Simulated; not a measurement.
# Zn2Ge2N4, r2SCAN: a self-consistent calculation at fixed positions

Program: an electronic-structure code (development build), plane waves with its own PAW datasets. The cell is a known structure type with other elements put in, then strained and with its atoms displaced. It was generated, and needn't be a real material.

## Input

Lengths are in Å, energies in eV and positions fractional. Keys for the starting density, mixing and convergence are left out.

```yaml
crystal:
  lattice:
    - [2.834226, 0.04437, -0.005061]
    - [-1.378683, 2.440578, -0.007698]
    - [-0.018344, -0.042809, 10.82136]
  atoms:
    - { symbol: Zn, position: [0.975247, 0.961261, 0.01201] }
    - { symbol: Zn, position: [0.998089, 0.052785, 0.507272] }
    - { symbol: Ge, position: [0.320241, 0.70799, 0.73547] }
    - { symbol: Ge, position: [0.614537, 0.325756, 0.27978] }
    - { symbol: "N", position: [0.377331, 0.696291, 0.123203] }
    - { symbol: "N", position: [0.631947, 0.357899, 0.646414] }
    - { symbol: "N", position: [0.272741, 0.55351, 0.37151] }
    - { symbol: "N", position: [0.778778, 0.38638, 0.857061] }
kpoints:
  mp_grid: { grid: [7, 7, 2], shift: [0.5, 0.5, 0.0] }
magnetization:
  spin_polarized: false
scf:
  occupations: { method: methfessel_paxton, width: 0.1902 }
  lower_state_search: "off"
hamiltonian:
  pseudopotentials: { kind: paw }
  xc: r2scan
basis:
  ecutwfc: 500
```

## Result

- Free energy: -16790.0700 eV per cell, -2098.7588 eV per atom (its zero depends on the PAW datasets)
- Energy extrapolated to zero smearing: -16790.0693 eV per cell
- Valence electrons: 72
- k-points at the start of the run: 50
- Spin: not polarised

Electrons near each atom are the smooth valence density's integral over a sphere (radii in Å: Zn 1.40, Ge 1.40, N 1.02). The spheres may overlap, only waves up to 11 Å⁻¹ are summed, and the values aren't ionic charges.

| Atom | Electrons |
|---|---|
| Zn 1 | 11.74 |
| Zn 2 | 11.70 |
| Ge 3 | 14.27 |
| Ge 4 | 13.96 |
| N 5 | 4.85 |
| N 6 | 5.23 |
| N 7 | 5.29 |
| N 8 | 4.92 |

Long-wave Fourier components of the smooth valence density, as the integral over the cell of the density times exp(-iG·r), in electrons:

| h k l | d, Å | Re | Im |
|---|---|---|---|
| 0 0 1 | 10.821 | -3.45 | 0.60 |
| 0 0 2 | 5.410 | -4.63 | -0.27 |
| 0 0 3 | 3.607 | 8.42 | -4.29 |
| 0 0 4 | 2.705 | 18.4 | -6.90 |
| 1 0 0 | 2.490 | 0.94 | -0.73 |
| 0 1 0 | 2.462 | 0.56 | -0.54 |
| 1 0 -1 | 2.430 | -4.14 | -1.18 |
| 1 -1 0 | 2.423 | 1.57 | -0.08 |
| 1 0 1 | 2.422 | 7.70 | 4.75 |
| 0 1 -1 | 2.405 | 11.6 | 5.40 |
| 0 1 1 | 2.396 | -7.46 | 7.11 |
| 1 -1 1 | 2.365 | -6.42 | -7.01 |
| 1 -1 -1 | 2.364 | 6.05 | 3.74 |
| 1 0 -2 | 2.268 | 26.2 | 2.12 |

This state isn't known to be the ground state.
